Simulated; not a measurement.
# Co4Si2O8, PBE +U: a self-consistent calculation at fixed positions

Program: an electronic-structure code (development build), plane waves with its own PAW datasets. The cell is a known structure type with other elements put in, then strained and with its atoms displaced. It was generated, and needn't be a real material.

## Input

Lengths are in Å, energies in eV and positions fractional. Keys for the starting density, mixing and convergence are left out.

```yaml
crystal:
  lattice:
    - [-0.041327, 4.177744, 4.114509]
    - [4.055854, -0.008217, 4.081399]
    - [4.126909, 4.215689, -0.079272]
  atoms:
    - { symbol: Co, position: [0.632247, 0.635884, 0.57669], spin: 3.0 }
    - { symbol: Co, position: [0.08631, 0.64502, 0.67304], spin: 3.0 }
    - { symbol: Co, position: [0.6399, 0.601236, 0.130783], spin: 3.0 }
    - { symbol: Co, position: [0.559458, 0.13228, 0.674049], spin: 3.0 }
    - { symbol: Si, position: [0.006161, 0.996749, 0.994296] }
    - { symbol: Si, position: [0.236474, 0.222526, 0.282613] }
    - { symbol: O, position: [0.398802, 0.362737, 0.351085] }
    - { symbol: O, position: [0.36623, 0.854485, 0.893897] }
    - { symbol: O, position: [0.349819, 0.331846, 0.910983] }
    - { symbol: O, position: [0.84237, 0.352945, 0.907837] }
    - { symbol: O, position: [0.91342, 0.407861, 0.376714] }
    - { symbol: O, position: [0.888662, 0.898064, 0.848103] }
    - { symbol: O, position: [0.375706, 0.918323, 0.349811] }
    - { symbol: O, position: [0.909448, 0.922194, 0.314405] }
kpoints:
  mp_grid: { grid: [4, 4, 4], shift: [0.0, 0.0, 0.0] }
magnetization:
  spin_polarized: true
scf:
  occupations: { method: tetrahedron }
hamiltonian:
  pseudopotentials: { kind: paw }
  xc: pbe
  hubbard:
    projectors: all-electron-ortho-atomic
    sites: [{ species: Co, l: d, u_eff: 2.06 }]
basis:
  ecutwfc: 420
```

## Result

- Free energy: -26311.0953 eV per cell, -1879.3640 eV per atom (its zero depends on the PAW datasets)
- Valence electrons: 124
- k-points at the start of the run: 36
- Spin: collinear
- Total spin moment of the cell: about 12.0 μB

Electrons near each atom are the smooth valence density's integral over a sphere (radii in Å: Co 1.39, Si 1.40, O 0.95). The spheres may overlap, only waves up to 11 Å⁻¹ are summed, and the values aren't ionic charges. The spin moments are the program's own, from other spheres that don't overlap.

| Atom | Electrons | Spin moment, μB |
|---|---|---|
| Co 1 | 16.59 | 2.35 |
| Co 2 | 16.64 | 2.32 |
| Co 3 | 16.54 | 2.47 |
| Co 4 | 16.84 | 2.33 |
| Si 5 | 6.37 | 0.01 |
| Si 6 | 7.00 | 0.01 |
| O 7 | 5.75 | 0.16 |
| O 8 | 5.78 | 0.13 |
| O 9 | 5.79 | 0.20 |
| O 10 | 5.79 | 0.14 |
| O 11 | 5.89 | 0.11 |
| O 12 | 5.85 | 0.15 |
| O 13 | 5.98 | 0.08 |
| O 14 | 5.82 | 0.09 |

Long-wave Fourier components of the smooth valence density, as the integral over the cell of the density times exp(-iG·r), in electrons:

| h k l | d, Å | Re | Im |
|---|---|---|---|
| 0 0 1 | 4.864 | -10.8 | 16.1 |
| 1 0 0 | 4.806 | -16.7 | 16.0 |
| 0 1 0 | 4.753 | -14.9 | 15.0 |
| 1 1 1 | 4.741 | -19.0 | -13.8 |
| 1 0 1 | 4.201 | 5.38 | 0.72 |
| 1 1 0 | 4.136 | -6.46 | -1.52 |
| 0 1 1 | 4.111 | 0.23 | 0.53 |
| 0 1 -1 | 2.963 | 2.98 | -7.86 |
| 1 0 -1 | 2.956 | 0.20 | -1.80 |
| 1 1 2 | 2.948 | 1.11 | -19.6 |
| 2 1 1 | 2.931 | 0.82 | 6.57 |
| 1 -1 0 | 2.928 | 3.24 | -14.6 |
| 1 2 1 | 2.877 | -0.36 | -4.09 |
| 1 0 2 | 2.543 | 11.0 | 18.5 |

This state isn't known to be the ground state.
